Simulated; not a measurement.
# Cu4F4, a composed functional: a self-consistent calculation at fixed positions

Program: an electronic-structure code (development build), plane waves with its own PAW datasets. The cell is a known structure type with other elements put in, at an estimated volume. It was generated, and needn't be a real material.

## Input

Lengths are in Å, energies in eV and positions fractional. Keys for the starting density, mixing and convergence are left out.

```yaml
crystal:
  lattice:
    - [4.27877395, 0.0, 0.0]
    - [0.0, 5.03696494, 0.0]
    - [0.0, 0.0, 4.53756774]
  atoms:
    - { symbol: Cu, position: [0.25, 0.0, 0.242] }
    - { symbol: Cu, position: [0.75, 0.0, 0.242] }
    - { symbol: Cu, position: [0.25, 0.488, 0.734] }
    - { symbol: Cu, position: [0.75, 0.512, 0.734] }
    - { symbol: F, position: [0.25, 0.53, 0.194] }
    - { symbol: F, position: [0.75, 0.47, 0.194] }
    - { symbol: F, position: [0.25, 0.862, 0.666] }
    - { symbol: F, position: [0.75, 0.138, 0.666] }
kpoints:
  mp_grid: { grid: [4, 4, 4], shift: [0.5, 0.0, 0.5] }
magnetization:
  spin_polarized: false
scf:
  occupations: { method: fermi_dirac }
  lower_state_search: "off"
hamiltonian:
  pseudopotentials: { kind: paw }
  xc: { exchange: { rpbe: 0.29, rpw86: 0.71 }, correlation: lyp }
basis:
  ecutwfc: 420
```

## Result

- Free energy: -29840.8111 eV per cell, -3730.1014 eV per atom (its zero depends on the PAW datasets)
- Energy extrapolated to zero smearing: -29840.7388 eV per cell
- Valence electrons: 104
- k-points at the start of the run: 12
- Spin: not polarised

Electrons near each atom are the smooth valence density's integral over a sphere (radii in Å: Cu 1.40, F 0.96). The spheres may overlap, only waves up to 11 Å⁻¹ are summed, and the values aren't ionic charges.

| Atom | Electrons |
|---|---|
| Cu 1 | 18.51 |
| Cu 2 | 18.51 |
| Cu 3 | 18.74 |
| Cu 4 | 18.74 |
| F 5 | 6.64 |
| F 6 | 6.64 |
| F 7 | 6.67 |
| F 8 | 6.67 |

Long-wave Fourier components of the smooth valence density, as its integral over the cell times exp(-iG·r), in electrons:

| h k l | d, Å | Re | Im |
|---|---|---|---|
| 0 1 0 | 5.037 | -4.27 | 0.00 |
| 0 0 1 | 4.538 | -3.64 | -1.19 |
| 0 1 1 | 3.371 | -3.08 | -43.5 |
| 0 1 -1 | 3.371 | -3.08 | 43.5 |
| 1 1 0 | 3.261 | 8.56 | 0.00 |
| 1 -1 0 | 3.261 | -8.56 | 0.00 |
| 1 1 1 | 2.648 | -3.00 | 2.85 |
| 1 1 -1 | 2.648 | -3.00 | -2.85 |
| 1 -1 1 | 2.648 | 3.00 | -2.85 |
| 1 -1 -1 | 2.648 | 3.00 | 2.85 |
| 0 2 0 | 2.518 | 60.8 | 0.00 |
| 0 0 2 | 2.269 | -61.2 | -21.3 |
| 0 2 1 | 2.202 | 2.34 | -9.22 |
| 0 2 -1 | 2.202 | 2.34 | 9.22 |

This state isn't known to be the ground state.
